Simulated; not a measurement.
# Cr2Li2S4, r2SCAN: a self-consistent calculation at fixed positions

Program: an electronic-structure code (development build), plane waves with its own PAW datasets. The cell is a known structure type with other elements put in, at an estimated volume. It was generated, and needn't be a real material.

## Input

Lengths are in Å, energies in eV and positions fractional. Keys for the starting density, mixing and convergence are left out.

```yaml
crystal:
  lattice:
    - [0.0, -1.75693646, 2.90588082]
    - [0.87315325, -3.28155413, 0.0]
    - [13.20614563, 0.0, 0.0]
  atoms:
    - { symbol: Cr, position: [0.0, 0.0, 0.0], spin: 3.0 }
    - { symbol: Cr, position: [0.0, 0.0, 0.5], spin: -3.0 }
    - { symbol: Li, position: [0.5, 0.0, 0.25] }
    - { symbol: Li, position: [0.5, 0.0, 0.75] }
    - { symbol: S, position: [0.264, 0.472, 0.396] }
    - { symbol: S, position: [0.264, 0.472, 0.896] }
    - { symbol: S, position: [0.736, 0.528, 0.104] }
    - { symbol: S, position: [0.736, 0.528, 0.604] }
kpoints:
  mp_grid: { grid: [6, 6, 2], shift: [0.0, 0.5, 0.5] }
magnetization:
  spin_polarized: true
scf:
  occupations: { method: gaussian, width: 0.0469 }
hamiltonian:
  pseudopotentials: { kind: paw }
  xc: r2scan
basis:
  ecutwfc: 500
```

## Result

- Free energy: -10808.8906 eV per cell, -1351.1113 eV per atom (its zero depends on the PAW datasets)
- Energy extrapolated to zero smearing: -10808.8906 eV per cell
- Valence electrons: 58
- k-points at the start of the run: 21
- Spin: collinear
- Total spin moment of the cell: about 0.0 μB

Electrons near each atom are the smooth valence density's integral over a sphere (radii in Å: Cr 1.40, Li 1.40, S 1.32). The spheres may overlap, only waves up to 11 Å⁻¹ are summed, and the values aren't ionic charges. The spin moments are the program's own, from other spheres that don't overlap.

| Atom | Electrons | Spin moment, μB |
|---|---|---|
| Cr 1 | 13.60 | 2.69 |
| Cr 2 | 13.60 | -2.69 |
| Li 3 | 2.55 | 0.00 |
| Li 4 | 2.55 | 0.00 |
| S 5 | 5.55 | 0.03 |
| S 6 | 5.55 | -0.03 |
| S 7 | 5.55 | -0.03 |
| S 8 | 5.55 | 0.03 |

Long-wave Fourier components of the smooth valence density, as the integral over the cell of the density times exp(-iG·r), in electrons:

| h k l | d, Å | Re | Im |
|---|---|---|---|
| 0 0 2 | 6.305 | 25.3 | 0.00 |
| 0 0 4 | 3.153 | 13.0 | 0.00 |
| 1 0 0 | 2.906 | 13.9 | 0.00 |
| 0 1 2 | 2.906 | 13.9 | 0.00 |
| 1 1 0 | 2.906 | 13.9 | 0.00 |
| 1 0 -2 | 2.808 | 12.0 | 0.00 |
| 0 1 0 | 2.808 | 12.0 | 0.00 |
| 1 1 2 | 2.808 | 12.0 | 0.00 |
| 1 0 2 | 2.497 | 26.4 | 0.00 |
| 0 1 4 | 2.497 | 26.4 | 0.00 |
| 1 1 -2 | 2.497 | 26.4 | 0.00 |
| 1 0 -4 | 2.322 | 9.65 | 0.00 |
| 1 1 4 | 2.322 | 9.65 | 0.00 |
| 0 1 -2 | 2.322 | 9.65 | 0.00 |

This state isn't known to be the ground state.
